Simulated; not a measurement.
# LuAs, r2SCAN: a self-consistent calculation at fixed positions

Program: an electronic-structure code (development build), plane waves with its own PAW datasets. The cell is a known structure type with other elements put in, at an estimated volume. It was generated, and needn't be a real material.

## Input

Lengths are in Å, energies in eV and positions fractional. Keys for the starting density, mixing and convergence are left out.

```yaml
crystal:
  lattice:
    - [0.0, 2.907178, 2.907178]
    - [2.907178, 0.0, 2.907178]
    - [2.907178, 2.907178, 0.0]
  atoms:
    - { symbol: Lu, position: [0.5, 0.5, 0.5] }
    - { symbol: As, position: [0.0, 0.0, 0.0] }
kpoints:
  mp_grid: { grid: [5, 5, 5], shift: [0.0, 0.0, 0.0] }
magnetization:
  spin_polarized: false
scf:
  occupations: { method: fermi_dirac }
  lower_state_search: "off"
hamiltonian:
  pseudopotentials: { kind: paw }
  xc: r2scan
basis:
  ecutwfc: 500
```

## Result

- Free energy: -19611.6127 eV per cell, -9805.8064 eV per atom (its zero depends on the PAW datasets)
- Energy extrapolated to zero smearing: -19611.6090 eV per cell
- Valence electrons: 40
- k-points at the start of the run: 10
- Spin: not polarised

Electrons near each atom are the smooth valence density's integral over a sphere (radii in Å: Lu 1.40, As 1.40). The spheres may overlap, only waves up to 11 Å⁻¹ are summed, and the values aren't ionic charges.

| Atom | Electrons |
|---|---|
| Lu 1 | 22.71 |
| As 2 | 14.24 |

Long-wave Fourier components of the smooth valence density, as its integral over the cell times exp(-iG·r), in electrons:

| h k l | d, Å | Re | Im |
|---|---|---|---|
| 0 0 1 | 3.357 | -7.31 | 0.00 |
| 0 1 0 | 3.357 | -7.31 | 0.00 |
| 1 0 0 | 3.357 | -7.31 | 0.00 |
| 1 1 1 | 3.357 | -7.31 | 0.00 |
| 0 1 1 | 2.907 | 26.7 | 0.00 |
| 1 0 1 | 2.907 | 26.7 | 0.00 |
| 1 1 0 | 2.907 | 26.7 | 0.00 |
| 0 1 -1 | 2.056 | 20.2 | 0.00 |
| 1 0 -1 | 2.056 | 20.2 | 0.00 |
| 1 1 2 | 2.056 | 20.2 | 0.00 |
| 1 2 1 | 2.056 | 20.2 | 0.00 |
| 1 -1 0 | 2.056 | 20.2 | 0.00 |
| 2 1 1 | 2.056 | 20.2 | 0.00 |
| 0 1 2 | 1.753 | -4.74 | 0.00 |

This state isn't known to be the ground state.
